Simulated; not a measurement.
# Pd20Sr4, a composed functional: a self-consistent calculation at fixed positions

Program: an electronic-structure code (development build), plane waves with its own PAW datasets. The cell is disordered. It was generated, and needn't be a real material.

## Input

Lengths are in Å, energies in eV and positions fractional. Keys for the starting density, mixing and convergence are left out.

```yaml
crystal:
  lattice:
    - [6.967253, -1.010303, -0.954894]
    - [-0.405242, 9.263472, 0.486567]
    - [-0.889656, -0.449595, 7.606843]
  atoms:
    - { symbol: Pd, position: [0.799361, 0.10104, 0.458107] }
    - { symbol: Pd, position: [0.248919, 0.147482, 0.063963] }
    - { symbol: Pd, position: [0.467111, 0.324934, 0.684548] }
    - { symbol: Pd, position: [0.816353, 0.495761, 0.592129] }
    - { symbol: Pd, position: [0.111398, 0.825657, 0.875791] }
    - { symbol: Pd, position: [0.064761, 0.343989, 0.51773] }
    - { symbol: Pd, position: [0.631319, 0.877458, 0.591198] }
    - { symbol: Pd, position: [0.968043, 0.76632, 0.531464] }
    - { symbol: Pd, position: [0.64073, 0.406712, 0.269615] }
    - { symbol: Pd, position: [0.833041, 0.290587, 0.840317] }
    - { symbol: Pd, position: [0.187448, 0.383524, 0.201907] }
    - { symbol: Pd, position: [0.455288, 0.801577, 0.844798] }
    - { symbol: Pd, position: [0.598605, 0.517178, 0.957308] }
    - { symbol: Pd, position: [0.10674, 0.087621, 0.720208] }
    - { symbol: Pd, position: [0.835128, 0.236567, 0.17245] }
    - { symbol: Pd, position: [0.519843, 0.604013, 0.634844] }
    - { symbol: Pd, position: [0.274047, 0.869947, 0.401653] }
    - { symbol: Pd, position: [0.493369, 0.088431, 0.859776] }
    - { symbol: Pd, position: [0.479446, 0.963388, 0.159123] }
    - { symbol: Pd, position: [0.141275, 0.110663, 0.382965] }
    - { symbol: Sr, position: [0.469524, 0.663517, 0.253378] }
    - { symbol: Sr, position: [0.848096, 0.953635, 0.032661] }
    - { symbol: Sr, position: [0.989908, 0.638009, 0.170315] }
    - { symbol: Sr, position: [0.183051, 0.524275, 0.858757] }
kpoints:
  mp_grid: { grid: [3, 2, 3], shift: [0.5, 0.0, 0.5] }
magnetization:
  spin_polarized: false
scf:
  occupations: { method: fermi_dirac }
  lower_state_search: "off"
hamiltonian:
  pseudopotentials: { kind: paw }
  xc: { exchange: { b88: 0.55, slater: 0.45 }, correlation: vwn5 }
basis:
  ecutwfc: 420
```

## Result

- Free energy: -153196.9746 eV per cell, -6383.2073 eV per atom (its zero depends on the PAW datasets)
- Energy extrapolated to zero smearing: -153196.5609 eV per cell
- Valence electrons: 400
- k-points at the start of the run: 10
- Spin: not polarised

Electrons near each atom are the smooth valence density's integral over a sphere (radii in Å: Pd 1.40, Sr 1.40). The spheres may overlap, only waves up to 11 Å⁻¹ are summed, and the values aren't ionic charges.

| Atom | Electrons |
|---|---|
| Pd 1 | 17.28 |
| Pd 2 | 17.26 |
| Pd 3 | 17.22 |
| Pd 4 | 17.34 |
| Pd 5 | 17.32 |
| Pd 6 | 17.29 |
| Pd 7 | 17.30 |
| Pd 8 | 17.18 |
| Pd 9 | 17.27 |
| Pd 10 | 17.19 |
| Pd 11 | 17.33 |
| Pd 12 | 17.40 |
| Pd 13 | 17.34 |
| Pd 14 | 17.23 |
| Pd 15 | 17.38 |
| Pd 16 | 17.38 |
| Pd 17 | 17.31 |
| Pd 18 | 17.28 |
| Pd 19 | 17.31 |
| Pd 20 | 17.30 |
| Sr 21 | 8.24 |
| Sr 22 | 8.19 |
| Sr 23 | 8.19 |
| Sr 24 | 8.25 |

Long-wave Fourier components of the smooth valence density, as its integral over the cell times exp(-iG·r), in electrons:

| h k l | d, Å | Re | Im |
|---|---|---|---|
| 0 1 0 | 9.102 | 16.4 | -29.8 |
| 0 0 1 | 7.441 | -14.2 | 20.3 |
| 1 0 0 | 6.763 | -8.45 | -1.82 |
| 1 -1 0 | 6.029 | -4.11 | -3.25 |
| 0 1 -1 | 5.906 | 27.6 | -6.29 |
| 1 0 -1 | 5.750 | -20.4 | 1.75 |
| 0 1 1 | 5.626 | -18.4 | -14.6 |
| 1 -1 -1 | 5.174 | -30.7 | -23.6 |
| 1 1 0 | 4.978 | 17.1 | -63.3 |
| 1 1 -1 | 4.599 | 4.35 | -0.63 |
| 0 2 0 | 4.551 | 0.61 | 21.9 |
| 1 0 1 | 4.490 | -40.4 | -32.8 |
| 1 -1 1 | 4.312 | -6.81 | -1.83 |
| 1 -2 0 | 4.178 | -33.0 | 19.6 |

This state isn't known to be the ground state.
